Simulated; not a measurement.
# Se2Lu2F2, Hartree-Fock: a self-consistent calculation at fixed positions

Program: an electronic-structure code (development build), plane waves with its own PAW datasets. The cell is a known structure type with other elements put in, at an estimated volume. It was generated, and needn't be a real material.

## Input

Lengths are in Å, energies in eV and positions fractional. Keys for the starting density, mixing and convergence are left out.

```yaml
crystal:
  lattice:
    - [4.073083, 0.0, 0.0]
    - [-2.036541, 3.527399, 0.0]
    - [-2.036541, 1.1758, 8.413089]
  atoms:
    - { symbol: Se, position: [0.3911, 0.6089, 0.1733] }
    - { symbol: Se, position: [0.6089, 0.3911, 0.8267] }
    - { symbol: Lu, position: [0.5, 0.5, 0.5] }
    - { symbol: F, position: [0.1673, 0.8327, 0.5019] }
    - { symbol: F, position: [0.8327, 0.1673, 0.4981] }
    - { symbol: Lu, position: [0.0, 0.0, 0.0] }
kpoints:
  mp_grid: { grid: [3, 3, 1], shift: [0, 0, 0] }
magnetization:
  spin_polarized: false
scf:
  occupations: { method: fermi_dirac }
hamiltonian:
  pseudopotentials: { kind: paw }
  xc: hf
basis:
  ecutwfc: 420
```

## Result

The hybrid ran on the mesh above. Its free energy and density were then corrected to a 5×5×2 mesh, by adding the change that a PBE run showed between the two meshes.

- Free energy: -41690.1317 eV per cell, -6948.3553 eV per atom (its zero depends on the PAW datasets)
- Valence electrons: 96
- k-points at the start of the run: 4
- Spin: not polarised

Electrons near each atom are the smooth valence density's integral over a sphere (radii in Å: Se 1.40, Lu 1.40, F 0.96). The spheres may overlap, only waves up to 11 Å⁻¹ are summed, and the values aren't ionic charges.

| Atom | Electrons |
|---|---|
| Se 1 | 15.35 |
| Se 2 | 15.35 |
| Lu 3 | 22.55 |
| F 4 | 6.88 |
| F 5 | 6.88 |
| Lu 6 | 22.68 |

Long-wave Fourier components of the smooth valence density, as its integral over the cell times exp(-iG·r), in electrons:

| h k l | d, Å | Re | Im |
|---|---|---|---|
| 0 0 1 | 8.413 | 0.43 | 0.00 |
| 0 0 2 | 4.207 | 37.5 | 0.00 |
| 0 1 0 | 3.493 | -12.7 | 0.00 |
| 1 -1 -1 | 3.493 | -12.7 | 0.00 |
| 1 0 0 | 3.493 | -12.7 | 0.00 |
| 0 1 1 | 3.397 | 35.2 | 0.00 |
| 1 -1 0 | 3.397 | 35.2 | 0.00 |
| 1 0 -1 | 3.397 | 35.2 | 0.00 |
| 0 1 -1 | 3.079 | 8.64 | 0.00 |
| 1 -1 -2 | 3.079 | 8.65 | 0.00 |
| 1 0 1 | 3.079 | 8.64 | 0.00 |
| 0 1 2 | 2.891 | 26.3 | 0.00 |
| 1 0 -2 | 2.891 | 26.3 | 0.00 |
| 1 -1 1 | 2.891 | 26.3 | 0.00 |

This state isn't known to be the ground state.
